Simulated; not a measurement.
# Ge6Co6Ta, a composed functional: a self-consistent calculation at fixed positions

Program: an electronic-structure code (development build), plane waves with its own PAW datasets. The cell is a known structure type with other elements put in, then strained and with its atoms displaced. It was generated, and needn't be a real material.

## Input

Lengths are in Å, energies in eV and positions fractional. Keys for the starting density, mixing and convergence are left out.

```yaml
crystal:
  lattice:
    - [5.042477, 0.041705, -0.092088]
    - [-2.485121, 4.392013, 0.005905]
    - [-0.140643, -0.070786, 7.770878]
  atoms:
    - { symbol: Ge, position: [0.380827, 0.661107, 0.975468] }
    - { symbol: Ge, position: [0.691385, 0.334533, 0.041937] }
    - { symbol: Co, position: [0.990294, 0.464392, 0.268159] }
    - { symbol: Co, position: [0.519144, 0.036282, 0.25405] }
    - { symbol: Co, position: [0.512819, 0.512058, 0.278821] }
    - { symbol: Co, position: [0.475108, 0.96468, 0.743144] }
    - { symbol: Co, position: [0.018852, 0.533938, 0.734337] }
    - { symbol: Co, position: [0.431717, 0.473489, 0.754358] }
    - { symbol: Ge, position: [0.013212, 0.96456, 0.327143] }
    - { symbol: Ge, position: [0.933853, 0.981595, 0.652787] }
    - { symbol: Ta, position: [0.930714, 0.945784, 0.997944] }
    - { symbol: Ge, position: [0.344387, 0.685663, 0.503841] }
    - { symbol: Ge, position: [0.692659, 0.344207, 0.503218] }
kpoints:
  mp_grid: { grid: [4, 4, 3], shift: [0.0, 0.5, 0.5] }
magnetization:
  spin_polarized: false
scf:
  occupations: { method: cold, width: 0.2045 }
  lower_state_search: "off"
hamiltonian:
  pseudopotentials: { kind: paw }
  xc: { exchange: slater, correlation: lda }
basis:
  ecutwfc: 420
```

## Result

- Free energy: -65353.2620 eV per cell, -5027.1740 eV per atom (its zero depends on the PAW datasets)
- Energy extrapolated to zero smearing: -65353.2787 eV per cell
- Valence electrons: 199
- k-points at the start of the run: 24
- Spin: not polarised

Electrons near each atom are the smooth valence density's integral over a sphere (radii in Å: Ge 1.40, Co 1.39, Ta 1.40). The spheres may overlap, only waves up to 11 Å⁻¹ are summed, and the values aren't ionic charges.

| Atom | Electrons |
|---|---|
| Ge 1 | 13.71 |
| Ge 2 | 13.56 |
| Co 3 | 17.32 |
| Co 4 | 17.28 |
| Co 5 | 17.20 |
| Co 6 | 17.24 |
| Co 7 | 17.22 |
| Co 8 | 17.33 |
| Ge 9 | 13.23 |
| Ge 10 | 13.17 |
| Ta 11 | 11.21 |
| Ge 12 | 13.51 |
| Ge 13 | 13.46 |

Long-wave Fourier components of the smooth valence density, as its integral over the cell times exp(-iG·r), in electrons:

| h k l | d, Å | Re | Im |
|---|---|---|---|
| 0 0 1 | 7.766 | -9.63 | -1.25 |
| 0 1 0 | 4.412 | -20.7 | 6.30 |
| 1 0 0 | 4.407 | -20.5 | 5.48 |
| 1 -1 0 | 4.346 | -20.5 | 7.51 |
| 1 0 -1 | 3.901 | -17.7 | 3.37 |
| 0 0 2 | 3.883 | -42.7 | 1.52 |
| 0 1 -1 | 3.866 | 12.1 | 0.07 |
| 1 -1 -1 | 3.829 | 15.0 | 2.37 |
| 0 1 1 | 3.807 | -11.8 | -0.41 |
| 1 0 1 | 3.768 | 7.78 | 1.79 |
| 1 -1 1 | 3.757 | -9.20 | 2.71 |
| 1 0 -2 | 2.974 | -7.48 | 14.4 |
| 0 1 -2 | 2.941 | 8.84 | 9.17 |
| 1 -1 -2 | 2.929 | 8.09 | -6.77 |

This state isn't known to be the ground state.
